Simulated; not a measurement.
# N2Ag2O2C2, PBE: a self-consistent calculation at fixed positions

Program: an electronic-structure code (development build), plane waves with its own PAW datasets. The cell is strained, with displaced atoms. It was generated, and needn't be a real material.

## Input

Lengths are in Å, energies in eV and positions fractional. Keys for the starting density, mixing and convergence are left out.

```yaml
crystal:
  lattice:
    - [5.62852, -0.039359, -0.049612]
    - [-0.045824, 6.545396, -0.010247]
    - [-0.030966, -0.005493, 3.455108]
  atoms:
    - { symbol: "N", position: [0.779118, 0.258379, 0.239576] }
    - { symbol: "N", position: [0.214775, 0.758911, 0.814361] }
    - { symbol: Ag, position: [0.997415, 0.997361, 0.038106] }
    - { symbol: Ag, position: [0.991109, 0.503585, 0.980393] }
    - { symbol: O, position: [0.3791, 0.253432, 0.455272] }
    - { symbol: O, position: [0.624473, 0.760348, 0.555068] }
    - { symbol: C, position: [0.573471, 0.26135, 0.334611] }
    - { symbol: C, position: [0.436004, 0.750308, 0.710919] }
kpoints:
  mp_grid: { grid: [3, 3, 5], shift: [0.0, 0.0, 0.5] }
magnetization:
  spin_polarized: false
scf:
  occupations: { method: fermi_dirac, width: 0.0512 }
  lower_state_search: "off"
hamiltonian:
  pseudopotentials: { kind: paw }
  xc: pbe
basis:
  ecutwfc: 420
```

## Result

- Free energy: -17582.3828 eV per cell, -2197.7979 eV per atom (its zero depends on the PAW datasets)
- Energy extrapolated to zero smearing: -17582.3828 eV per cell
- Valence electrons: 68
- k-points at the start of the run: 23
- Spin: not polarised

Electrons near each atom are the smooth valence density's integral over a sphere (radii in Å: N 1.02, Ag 1.40, O 0.95, C 1.06). The spheres may overlap, only waves up to 11 Å⁻¹ are summed, and the values aren't ionic charges.

| Atom | Electrons |
|---|---|
| N 1 | 5.33 |
| N 2 | 5.14 |
| Ag 3 | 17.93 |
| Ag 4 | 17.96 |
| O 5 | 5.99 |
| O 6 | 5.94 |
| C 7 | 5.62 |
| C 8 | 5.19 |

Long-wave Fourier components of the smooth valence density, as its integral over the cell times exp(-iG·r), in electrons:

| h k l | d, Å | Re | Im |
|---|---|---|---|
| 0 1 0 | 6.545 | 0.02 | 0.64 |
| 1 0 0 | 5.627 | 21.4 | 1.47 |
| 1 -1 0 | 4.297 | -3.30 | -1.62 |
| 1 1 0 | 4.238 | 3.33 | -0.04 |
| 0 0 1 | 3.455 | 17.9 | -1.37 |
| 0 2 0 | 3.272 | 5.69 | 1.76 |
| 0 1 -1 | 3.059 | 12.9 | 6.27 |
| 0 1 1 | 3.051 | -13.5 | -1.68 |
| 1 0 -1 | 2.968 | 26.3 | 1.32 |
| 1 0 1 | 2.921 | 37.8 | -2.18 |
| 1 -2 0 | 2.846 | 33.0 | 1.47 |
| 2 0 0 | 2.814 | 20.6 | 1.39 |
| 1 2 0 | 2.812 | 32.0 | -0.11 |
| 1 -1 -1 | 2.708 | -2.65 | 2.96 |

This state isn't known to be the ground state.
